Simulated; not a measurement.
# AsSc, r2SCAN: a self-consistent calculation at fixed positions

Program: an electronic-structure code (development build), plane waves with its own PAW datasets. The cell is a known structure type with other elements put in, at an estimated volume. It was generated, and needn't be a real material.

## Input

Lengths are in Å, energies in eV and positions fractional. Keys for the starting density, mixing and convergence are left out.

```yaml
crystal:
  lattice:
    - [0.0, 2.853164, 2.853164]
    - [2.853164, 0.0, 2.853164]
    - [2.853164, 2.853164, 0.0]
  atoms:
    - { symbol: As, position: [0.5, 0.5, 0.5] }
    - { symbol: Sc, position: [0.0, 0.0, 0.0] }
kpoints:
  mp_grid: { grid: [6, 6, 6], shift: [0.0, 0.0, 0.0] }
magnetization:
  spin_polarized: false
scf:
  occupations: { method: fermi_dirac }
  lower_state_search: "off"
hamiltonian:
  pseudopotentials: { kind: paw }
  xc: r2scan
basis:
  ecutwfc: 500
```

## Result

- Free energy: -7008.2138 eV per cell, -3504.1069 eV per atom (its zero depends on the PAW datasets)
- Energy extrapolated to zero smearing: -7008.2109 eV per cell
- Valence electrons: 26
- k-points at the start of the run: 16
- Spin: not polarised

Electrons near each atom are the smooth valence density's integral over a sphere (radii in Å: As 1.40, Sc 1.40). The spheres may overlap, only waves up to 11 Å⁻¹ are summed, and the values aren't ionic charges.

| Atom | Electrons |
|---|---|
| As 1 | 14.20 |
| Sc 2 | 9.29 |

Long-wave Fourier components of the smooth valence density, as its integral over the cell times exp(-iG·r), in electrons:

| h k l | d, Å | Re | Im |
|---|---|---|---|
| 0 0 1 | 3.295 | -4.05 | 0.00 |
| 0 1 0 | 3.295 | -4.05 | 0.00 |
| 1 0 0 | 3.295 | -4.05 | 0.00 |
| 1 1 1 | 3.295 | -4.05 | 0.00 |
| 0 1 1 | 2.853 | 15.7 | 0.00 |
| 1 0 1 | 2.853 | 15.7 | 0.00 |
| 1 1 0 | 2.853 | 15.7 | 0.00 |
| 0 1 -1 | 2.018 | 11.3 | 0.00 |
| 1 0 -1 | 2.018 | 11.3 | 0.00 |
| 1 1 2 | 2.018 | 11.3 | 0.00 |
| 1 2 1 | 2.018 | 11.3 | 0.00 |
| 1 -1 0 | 2.018 | 11.3 | 0.00 |
| 2 1 1 | 2.018 | 11.3 | 0.00 |
| 0 1 2 | 1.720 | -2.75 | 0.00 |

This state isn't known to be the ground state.
